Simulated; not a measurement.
# Pd4AsBi7, r2SCAN: a self-consistent calculation at fixed positions

Program: an electronic-structure code (development build), plane waves with its own PAW datasets. The cell is a crystal's, with a point defect. It was generated, and needn't be a real material.

## Input

Lengths are in Å, energies in eV and positions fractional. Keys for the starting density, mixing and convergence are left out.

```yaml
crystal:
  lattice:
    - [6.512073, 0.008994, 0.059101]
    - [0.008994, 6.54289, 0.050185]
    - [0.059101, 0.050185, 6.492451]
  atoms:
    - { symbol: Pd, position: [0.960183, 0.998346, 0.991934] }
    - { symbol: Pd, position: [0.521153, 0.989346, 0.517707] }
    - { symbol: Pd, position: [0.529027, 0.498684, 0.960033] }
    - { symbol: Pd, position: [0.08373, 0.504677, 0.495253] }
    - { symbol: As, position: [0.420779, 0.382946, 0.357737] }
    - { symbol: Bi, position: [0.146951, 0.683421, 0.837535] }
    - { symbol: Bi, position: [0.84557, 0.125911, 0.637405] }
    - { symbol: Bi, position: [0.59739, 0.848599, 0.107092] }
    - { symbol: Bi, position: [0.644805, 0.643544, 0.622746] }
    - { symbol: Bi, position: [0.850585, 0.357944, 0.095956] }
    - { symbol: Bi, position: [0.132874, 0.875567, 0.393344] }
    - { symbol: Bi, position: [0.341687, 0.142521, 0.856906] }
kpoints:
  mp_grid: { grid: [3, 3, 3], shift: [0.0, 0.5, 0.5] }
magnetization:
  spin_polarized: false
scf:
  occupations: { method: fermi_dirac, width: 0.0746 }
  lower_state_search: "off"
hamiltonian:
  pseudopotentials: { kind: paw }
  xc: r2scan
basis:
  ecutwfc: 500
```

## Result

- Free energy: -119683.4713 eV per cell, -9973.6226 eV per atom (its zero depends on the PAW datasets)
- Energy extrapolated to zero smearing: -119683.4192 eV per cell
- Valence electrons: 192
- k-points at the start of the run: 14
- Spin: not polarised

Electrons near each atom are the smooth valence density's integral over a sphere (radii in Å: Pd 1.40, As 1.40, Bi 1.40). The spheres may overlap, only waves up to 11 Å⁻¹ are summed, and the values aren't ionic charges.

| Atom | Electrons |
|---|---|
| Pd 1 | 17.68 |
| Pd 2 | 17.67 |
| Pd 3 | 17.76 |
| Pd 4 | 17.47 |
| As 5 | 13.96 |
| Bi 6 | 12.97 |
| Bi 7 | 13.06 |
| Bi 8 | 12.98 |
| Bi 9 | 13.02 |
| Bi 10 | 12.97 |
| Bi 11 | 12.98 |
| Bi 12 | 12.94 |

Long-wave Fourier components of the smooth valence density, as its integral over the cell times exp(-iG·r), in electrons:

| h k l | d, Å | Re | Im |
|---|---|---|---|
| 0 1 0 | 6.542 | 2.25 | 4.59 |
| 1 0 0 | 6.511 | -8.42 | 2.38 |
| 0 0 1 | 6.491 | -1.27 | 12.0 |
| 0 1 1 | 4.644 | -1.60 | 0.53 |
| 1 0 1 | 4.639 | 1.62 | 13.6 |
| 1 1 0 | 4.621 | 11.7 | 6.63 |
| 1 -1 0 | 4.609 | 3.43 | 5.06 |
| 0 1 -1 | 4.573 | 4.19 | -7.59 |
| 1 0 -1 | 4.556 | 2.12 | 9.71 |
| 1 1 1 | 3.807 | 27.9 | -13.8 |
| 1 -1 1 | 3.762 | 27.6 | -5.20 |
| 1 -1 -1 | 3.755 | 27.7 | -4.61 |
| 1 1 -1 | 3.723 | 27.5 | -14.1 |
| 0 2 0 | 3.271 | 36.5 | 5.29 |

This state isn't known to be the ground state.
